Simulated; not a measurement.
# Co2Pr2Al, PBE: a self-consistent calculation at fixed positions

Program: an electronic-structure code (development build), plane waves with its own PAW datasets. The cell is strained, with displaced atoms. It was generated, and needn't be a real material.

## Input

Lengths are in Å, energies in eV and positions fractional. Keys for the starting density, mixing and convergence are left out.

```yaml
crystal:
  lattice:
    - [0.033721, 5.602212, 0.022821]
    - [4.31116, 0.025167, -0.03553]
    - [2.209772, 2.795794, -4.324125]
  atoms:
    - { symbol: Co, position: [0.811133, 0.498044, 0.944918] }
    - { symbol: Co, position: [0.226182, 0.520114, 0.9626] }
    - { symbol: Pr, position: [0.255216, 0.835334, 0.383516] }
    - { symbol: Pr, position: [0.67328, 0.193834, 0.610584] }
    - { symbol: Al, position: [0.010984, 0.977579, 0.036766] }
kpoints:
  mp_grid: { grid: [4, 5, 4], shift: [0.5, 0.0, 0.0] }
magnetization:
  spin_polarized: false
scf:
  occupations: { method: fermi_dirac }
  lower_state_search: "off"
hamiltonian:
  pseudopotentials: { kind: paw }
  xc: pbe
basis:
  ecutwfc: 420
```

## Result

- Free energy: -24658.7976 eV per cell, -4931.7595 eV per atom (its zero depends on the PAW datasets)
- Energy extrapolated to zero smearing: -24658.4036 eV per cell
- Valence electrons: 63
- k-points at the start of the run: 40
- Spin: not polarised

Electrons near each atom are the smooth valence density's integral over a sphere (radii in Å: Co 1.39, Pr 1.40, Al 1.40). The spheres may overlap, only waves up to 11 Å⁻¹ are summed, and the values aren't ionic charges.

| Atom | Electrons |
|---|---|
| Co 1 | 16.65 |
| Co 2 | 16.75 |
| Pr 3 | 10.54 |
| Pr 4 | 10.47 |
| Al 5 | 2.36 |

Long-wave Fourier components of the smooth valence density, as the integral over the cell of the density times exp(-iG·r), in electrons:

| h k l | d, Å | Re | Im |
|---|---|---|---|
| 1 0 0 | 4.718 | 5.04 | -2.07 |
| 1 0 1 | 4.682 | 0.05 | -1.34 |
| 0 0 1 | 4.317 | 16.8 | 7.83 |
| 0 1 1 | 3.883 | -22.1 | -6.96 |
| 0 1 0 | 3.831 | -20.5 | 1.22 |
| 1 1 1 | 3.436 | -16.1 | -2.63 |
| 1 -1 0 | 3.397 | -20.3 | -3.69 |
| 2 0 1 | 2.801 | -12.4 | 3.11 |
| 1 1 2 | 2.700 | 5.36 | 0.25 |
| 1 -1 -1 | 2.694 | -0.48 | 5.53 |
| 1 1 0 | 2.678 | 2.72 | 1.77 |
| 1 -1 1 | 2.646 | -0.75 | 0.22 |
| 1 0 -1 | 2.569 | 13.9 | -1.43 |
| 1 0 2 | 2.551 | 10.9 | 3.57 |

This state isn't known to be the ground state. Spin polarisation was switched off, and a magnetic state may lie much lower.
